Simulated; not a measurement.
# Cu2ZnSnS4, r2SCAN: a self-consistent calculation at fixed positions

Program: an electronic-structure code (development build), plane waves with its own PAW datasets. The cell matches entry 4328658 of the Crystallography Open Database, at 1.043 times its volume per atom.

## Input

Lengths are in Å, energies in eV and positions fractional. Keys for the starting density, mixing and convergence are left out.

```yaml
crystal:
  lattice:
    - [0.0, 5.51081, 0.0]
    - [5.51081, 0.0, 0.0]
    - [2.755405, 2.755405, -5.501278]
  atoms:
    - { symbol: Cu, position: [0.0, 0.0, 0.0] }
    - { symbol: Cu, position: [0.75, 0.25, 0.5] }
    - { symbol: Zn, position: [0.25, 0.75, 0.5] }
    - { symbol: Sn, position: [0.5, 0.5, 0.0] }
    - { symbol: S, position: [0.37161, 0.88441, 0.74358] }
    - { symbol: S, position: [0.11559, 0.11519, 0.25642] }
    - { symbol: S, position: [0.88481, 0.37201, 0.74358] }
    - { symbol: S, position: [0.62799, 0.62839, 0.25642] }
kpoints:
  mp_grid: { grid: [4, 4, 3], shift: [0.0, 0.0, 0.5] }
magnetization:
  spin_polarized: false
scf:
  occupations: { method: fermi_dirac }
  lower_state_search: "off"
hamiltonian:
  pseudopotentials: { kind: paw }
  xc: r2scan
basis:
  ecutwfc: 500
```

## Result

- Free energy: -26254.5290 eV per cell, -3281.8161 eV per atom (its zero depends on the PAW datasets)
- Energy extrapolated to zero smearing: -26254.5282 eV per cell
- Valence electrons: 88
- k-points at the start of the run: 26
- Spin: not polarised

Electrons near each atom are the smooth valence density's integral over a sphere (radii in Å: Cu 1.40, Zn 1.40, Sn 1.40, S 1.32). The spheres may overlap, only waves up to 11 Å⁻¹ are summed, and the values aren't ionic charges.

| Atom | Electrons |
|---|---|
| Cu 1 | 18.58 |
| Cu 2 | 18.58 |
| Zn 3 | 11.37 |
| Sn 4 | 12.30 |
| S 5 | 5.42 |
| S 6 | 5.42 |
| S 7 | 5.42 |
| S 8 | 5.42 |

Long-wave Fourier components of the smooth valence density, as its integral over the cell times exp(-iG·r), in electrons:

| h k l | d, Å | Re | Im |
|---|---|---|---|
| 0 0 1 | 5.501 | 0.15 | 0.00 |
| 0 1 0 | 4.927 | 6.60 | -6.79 |
| 0 1 1 | 4.927 | 6.60 | 6.79 |
| 1 0 0 | 4.927 | 6.60 | 6.79 |
| 1 0 1 | 4.927 | 6.60 | -6.79 |
| 1 1 1 | 3.897 | 0.20 | 0.00 |
| 1 -1 0 | 3.897 | 0.20 | 0.00 |
| 1 1 0 | 3.180 | 47.0 | -11.6 |
| 1 1 2 | 3.180 | 47.0 | 11.6 |
| 1 -1 1 | 3.180 | 47.0 | -11.6 |
| 1 -1 -1 | 3.180 | 47.0 | 11.6 |
| 0 1 2 | 3.053 | 6.28 | -6.26 |
| 0 1 -1 | 3.053 | 6.28 | 6.26 |
| 1 0 2 | 3.053 | 6.28 | 6.26 |

This state isn't known to be the ground state.
